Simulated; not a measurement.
# SnY2Au2, r2SCAN: a self-consistent calculation at fixed positions

Program: an electronic-structure code (development build), plane waves with its own PAW datasets. The cell is a crystal's, with a point defect. It was generated, and needn't be a real material.

## Input

Lengths are in Å, energies in eV and positions fractional. Keys for the starting density, mixing and convergence are left out.

```yaml
crystal:
  lattice:
    - [2.356571, 4.110952, -0.060347]
    - [-2.443942, 4.161396, -0.001026]
    - [-0.094348, -0.056356, 7.401883]
  atoms:
    - { symbol: Sn, position: [0.311255, 0.292016, 0.935427] }
    - { symbol: "Y", position: [0.063218, 0.048821, 0.252911] }
    - { symbol: "Y", position: [0.054066, 0.937947, 0.786208] }
    - { symbol: Au, position: [0.609493, 0.686099, 0.069399] }
    - { symbol: Au, position: [0.359328, 0.315823, 0.559664] }
kpoints:
  mp_grid: { grid: [5, 4, 3], shift: [0.5, 0.5, 0.5] }
magnetization:
  spin_polarized: false
scf:
  occupations: { method: fermi_dirac }
  lower_state_search: "off"
hamiltonian:
  pseudopotentials: { kind: paw }
  xc: r2scan
basis:
  ecutwfc: 500
```

## Result

- Free energy: -40086.7104 eV per cell, -8017.3421 eV per atom (its zero depends on the PAW datasets)
- Energy extrapolated to zero smearing: -40086.6691 eV per cell
- Valence electrons: 74
- k-points at the start of the run: 30
- Spin: not polarised

Electrons near each atom are the smooth valence density's integral over a sphere (radii in Å: Sn 1.40, Y 1.40, Au 1.40). The spheres may overlap, only waves up to 11 Å⁻¹ are summed, and the values aren't ionic charges.

| Atom | Electrons |
|---|---|
| Sn 1 | 12.48 |
| Y 2 | 8.73 |
| Y 3 | 8.84 |
| Au 4 | 17.95 |
| Au 5 | 17.80 |

Long-wave Fourier components of the smooth valence density, as its integral over the cell times exp(-iG·r), in electrons:

| h k l | d, Å | Re | Im |
|---|---|---|---|
| 0 0 1 | 7.399 | 13.1 | 3.73 |
| 0 1 0 | 4.189 | -1.24 | -9.32 |
| 1 1 0 | 4.135 | -6.73 | 0.95 |
| 1 0 0 | 4.112 | -11.5 | -16.6 |
| 0 0 2 | 3.700 | 13.4 | -9.85 |
| 0 1 1 | 3.668 | 8.62 | 14.1 |
| 1 0 -1 | 3.640 | -14.1 | 9.03 |
| 1 1 -1 | 3.634 | 13.4 | -15.4 |
| 0 1 -1 | 3.624 | -9.94 | 16.0 |
| 1 1 1 | 3.586 | -19.6 | -19.8 |
| 1 0 1 | 3.551 | 7.08 | 8.77 |
| 0 1 2 | 2.793 | -10.3 | 0.78 |
| 1 0 -2 | 2.792 | -26.3 | -14.6 |
| 1 1 -2 | 2.779 | -12.8 | 2.84 |

This state isn't known to be the ground state.
